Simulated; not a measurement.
# S4CrTaCd, a composed functional: a self-consistent calculation at fixed positions

Program: an electronic-structure code (development build), plane waves with its own PAW datasets. The cell is a known structure type with other elements put in, at an estimated volume. It was generated, and needn't be a real material.

## Input

Lengths are in Å, energies in eV and positions fractional. Keys for the starting density, mixing and convergence are left out.

```yaml
crystal:
  lattice:
    - [3.7937224, 0.0, 0.0]
    - [-1.8968612, 3.28546133, 0.0]
    - [0.0, 0.0, 12.33081108]
  atoms:
    - { symbol: S, position: [0.0, 0.0, 0.342] }
    - { symbol: S, position: [0.3333, 0.6667, 0.102] }
    - { symbol: Cr, position: [0.3333, 0.6667, 0.286] }
    - { symbol: Ta, position: [0.3333, 0.6667, 0.804] }
    - { symbol: Cd, position: [0.0, 0.0, 0.537] }
    - { symbol: S, position: [0.6667, 0.3333, 0.923] }
    - { symbol: S, position: [0.3333, 0.6667, 0.611] }
kpoints:
  mp_grid: { grid: [6, 6, 2], shift: [0.0, 0.0, 0.0] }
magnetization:
  spin_polarized: false
scf:
  occupations: { method: fermi_dirac }
  lower_state_search: "off"
hamiltonian:
  pseudopotentials: { kind: paw }
  xc:
    exchange: { pbe: { weight: 1.0, kappa: 0.592, mu: 0.1887 } }
    correlation: pbe
basis:
  ecutwfc: 420
```

## Result

- Free energy: -25049.1953 eV per cell, -3578.4565 eV per atom (its zero depends on the PAW datasets)
- Energy extrapolated to zero smearing: -25049.0659 eV per cell
- Valence electrons: 71
- k-points at the start of the run: 26
- Spin: not polarised

Electrons near each atom are the smooth valence density's integral over a sphere (radii in Å: S 1.32, Cr 1.40, Ta 1.40, Cd 1.40). The spheres may overlap, only waves up to 11 Å⁻¹ are summed, and the values aren't ionic charges.

| Atom | Electrons |
|---|---|
| S 1 | 5.57 |
| S 2 | 5.03 |
| Cr 3 | 13.50 |
| Ta 4 | 10.88 |
| Cd 5 | 19.08 |
| S 6 | 5.20 |
| S 7 | 5.66 |

Long-wave Fourier components of the smooth valence density, as its integral over the cell times exp(-iG·r), in electrons:

| h k l | d, Å | Re | Im |
|---|---|---|---|
| 0 0 1 | 12.331 | -15.6 | 1.00 |
| 0 0 2 | 6.165 | -0.58 | 3.05 |
| 0 0 3 | 4.110 | -7.83 | 17.1 |
| 0 1 0 | 3.285 | 4.31 | 17.3 |
| 1 0 0 | 3.285 | 4.31 | -17.3 |
| 1 -1 0 | 3.285 | 4.30 | 17.3 |
| 0 1 1 | 3.175 | -12.8 | -0.47 |
| 0 1 -1 | 3.175 | -20.0 | -3.61 |
| 1 0 1 | 3.175 | -20.0 | 3.61 |
| 1 0 -1 | 3.175 | -12.8 | 0.47 |
| 1 -1 1 | 3.175 | -12.8 | -0.47 |
| 1 -1 -1 | 3.175 | -20.0 | -3.61 |
| 0 0 4 | 3.083 | 7.65 | -26.8 |
| 0 1 2 | 2.900 | 15.1 | -17.7 |

This state isn't known to be the ground state.
